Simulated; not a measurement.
# Te8Ir2Ag2, PBE: a self-consistent calculation at fixed positions

Program: an electronic-structure code (development build), plane waves with its own PAW datasets. The cell is a slab in vacuum. It was generated, and needn't be a real material.

## Input

Lengths are in Å, energies in eV and positions fractional. Keys for the starting density, mixing and convergence are left out.

```yaml
crystal:
  lattice:
    - [15.507065, 0.0, 0.0]
    - [-0.129183, -4.399087, 0.0]
    - [0.0, 0.0, 12.402642]
  atoms:
    - { symbol: Te, position: [0.117108, 0.035171, 0.288777] }
    - { symbol: Te, position: [0.89793, 0.076933, 0.075079] }
    - { symbol: Te, position: [0.403206, 0.950372, 0.08885] }
    - { symbol: Te, position: [0.596673, 0.96295, 0.314479] }
    - { symbol: Ir, position: [0.251925, 0.97731, 0.185662] }
    - { symbol: Ir, position: [0.766019, 0.931699, 0.214197] }
    - { symbol: Ag, position: [0.485011, 0.368855, 0.190688] }
    - { symbol: Ag, position: [0.986772, 0.527453, 0.215546] }
    - { symbol: Te, position: [0.345054, 0.359249, 0.304525] }
    - { symbol: Te, position: [0.668018, 0.51373, 0.08913] }
    - { symbol: Te, position: [0.155961, 0.557405, 0.101887] }
    - { symbol: Te, position: [0.851903, 0.511348, 0.325274] }
kpoints:
  mp_grid: { grid: [2, 4, 1], shift: [0.5, 0.0, 0.0] }
magnetization:
  spin_polarized: false
scf:
  occupations: { method: fermi_dirac }
  lower_state_search: "off"
hamiltonian:
  pseudopotentials: { kind: paw }
  xc: pbe
basis:
  ecutwfc: 420
```

## Result

- Free energy: -94886.8449 eV per cell, -7907.2371 eV per atom (its zero depends on the PAW datasets)
- Energy extrapolated to zero smearing: -94886.6462 eV per cell
- Valence electrons: 200
- k-points at the start of the run: 4
- Spin: not polarised

Electrons near each atom are the smooth valence density's integral over a sphere (radii in Å: Te 1.40, Ir 1.40, Ag 1.40). The spheres may overlap, only waves up to 11 Å⁻¹ are summed, and the values aren't ionic charges.

| Atom | Electrons |
|---|---|
| Te 1 | 14.07 |
| Te 2 | 13.94 |
| Te 3 | 14.07 |
| Te 4 | 13.89 |
| Ir 5 | 16.01 |
| Ir 6 | 15.62 |
| Ag 7 | 18.10 |
| Ag 8 | 18.06 |
| Te 9 | 14.04 |
| Te 10 | 13.88 |
| Te 11 | 13.99 |
| Te 12 | 14.04 |

Long-wave Fourier components of the smooth valence density, as its integral over the cell times exp(-iG·r), in electrons:

| h k l | d, Å | Re | Im |
|---|---|---|---|
| 1 0 0 | 15.500 | 1.47 | -1.15 |
| 0 0 1 | 12.403 | 51.0 | -156 |
| 1 0 1 | 9.684 | -3.88 | -5.23 |
| 1 0 -1 | 9.684 | 2.38 | -1.76 |
| 2 0 0 | 7.750 | -2.85 | 10.8 |
| 2 0 1 | 6.572 | 5.86 | 4.35 |
| 2 0 -1 | 6.572 | -7.46 | 2.21 |
| 0 0 2 | 6.201 | -68.0 | -48.8 |
| 1 0 2 | 5.758 | -11.7 | 7.31 |
| 1 0 -2 | 5.758 | 4.93 | 3.03 |
| 3 0 0 | 5.167 | -8.44 | 0.62 |
| 2 0 2 | 4.842 | -1.61 | -0.01 |
| 2 0 -2 | 4.842 | -4.38 | 0.16 |
| 3 0 1 | 4.769 | -2.07 | 3.16 |

This state isn't known to be the ground state.
